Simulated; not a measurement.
# Se4Tl2Os2, r2SCANh: a self-consistent calculation at fixed positions

Program: an electronic-structure code (development build), plane waves with its own PAW datasets. The cell is a known structure type with other elements put in, then strained and with its atoms displaced. It was generated, and needn't be a real material.

## Input

Lengths are in Å, energies in eV and positions fractional. Keys for the starting density, mixing and convergence are left out.

```yaml
crystal:
  lattice:
    - [-0.131291, 5.559179, -0.000493]
    - [6.176481, -2.922754, -0.046117]
    - [3.474495, -0.0797, -6.373584]
  atoms:
    - { symbol: Se, position: [0.539618, 0.073636, 0.712912] }
    - { symbol: Se, position: [0.462357, 0.923891, 0.295505] }
    - { symbol: Tl, position: [0.176044, 0.349371, 0.361068] }
    - { symbol: Tl, position: [0.829262, 0.662593, 0.622807] }
    - { symbol: Os, position: [0.254533, 0.000545, 0.999492] }
    - { symbol: Os, position: [0.759136, 0.00075, 0.007794] }
    - { symbol: Se, position: [0.179355, 0.358284, 0.898448] }
    - { symbol: Se, position: [0.825449, 0.643352, 0.091013] }
kpoints:
  mp_grid: { grid: [2, 2, 2], shift: [0, 0, 0] }
magnetization:
  spin_polarized: false
scf:
  occupations: { method: fermi_dirac, width: 0.0617 }
hamiltonian:
  pseudopotentials: { kind: paw }
  xc: r2scanh
basis:
  ecutwfc: 500
```

## Result

The hybrid ran on the mesh above. Its free energy and density were then corrected to a 4×4×3 mesh, by adding the change that an r2SCAN run showed between the two meshes.

- Free energy: -67618.7686 eV per cell, -8452.3461 eV per atom (its zero depends on the PAW datasets)
- Valence electrons: 122
- k-points at the start of the run: 8
- Spin: not polarised

Electrons near each atom are the smooth valence density's integral over a sphere (radii in Å: Se 1.40, Tl 1.40, Os 1.40). The spheres may overlap, only waves up to 11 Å⁻¹ are summed, and the values aren't ionic charges.

| Atom | Electrons |
|---|---|
| Se 1 | 15.20 |
| Se 2 | 15.19 |
| Tl 3 | 11.12 |
| Tl 4 | 11.12 |
| Os 5 | 15.07 |
| Os 6 | 15.07 |
| Se 7 | 15.23 |
| Se 8 | 15.19 |

Long-wave Fourier components of the smooth valence density, as its integral over the cell times exp(-iG·r), in electrons:

| h k l | d, Å | Re | Im |
|---|---|---|---|
| 0 0 1 | 6.347 | 29.3 | -0.41 |
| 0 1 1 | 5.655 | 25.9 | -0.94 |
| 0 1 0 | 5.340 | 22.3 | 0.60 |
| 1 -1 0 | 5.014 | -5.13 | 0.44 |
| 1 0 0 | 4.846 | -4.84 | -0.17 |
| 1 -1 -1 | 4.457 | 5.06 | -0.41 |
| 1 0 1 | 4.342 | 6.37 | -0.29 |
| 0 1 2 | 3.601 | 23.5 | 1.68 |
| 1 -1 1 | 3.561 | 13.1 | -0.25 |
| 1 0 -1 | 3.498 | 13.1 | 0.05 |
| 0 1 -1 | 3.361 | -2.39 | -0.64 |
| 1 -2 -1 | 3.351 | -20.4 | 0.87 |
| 1 1 1 | 3.205 | -18.9 | -0.12 |
| 0 0 2 | 3.174 | 6.43 | 0.59 |

This state isn't known to be the ground state.
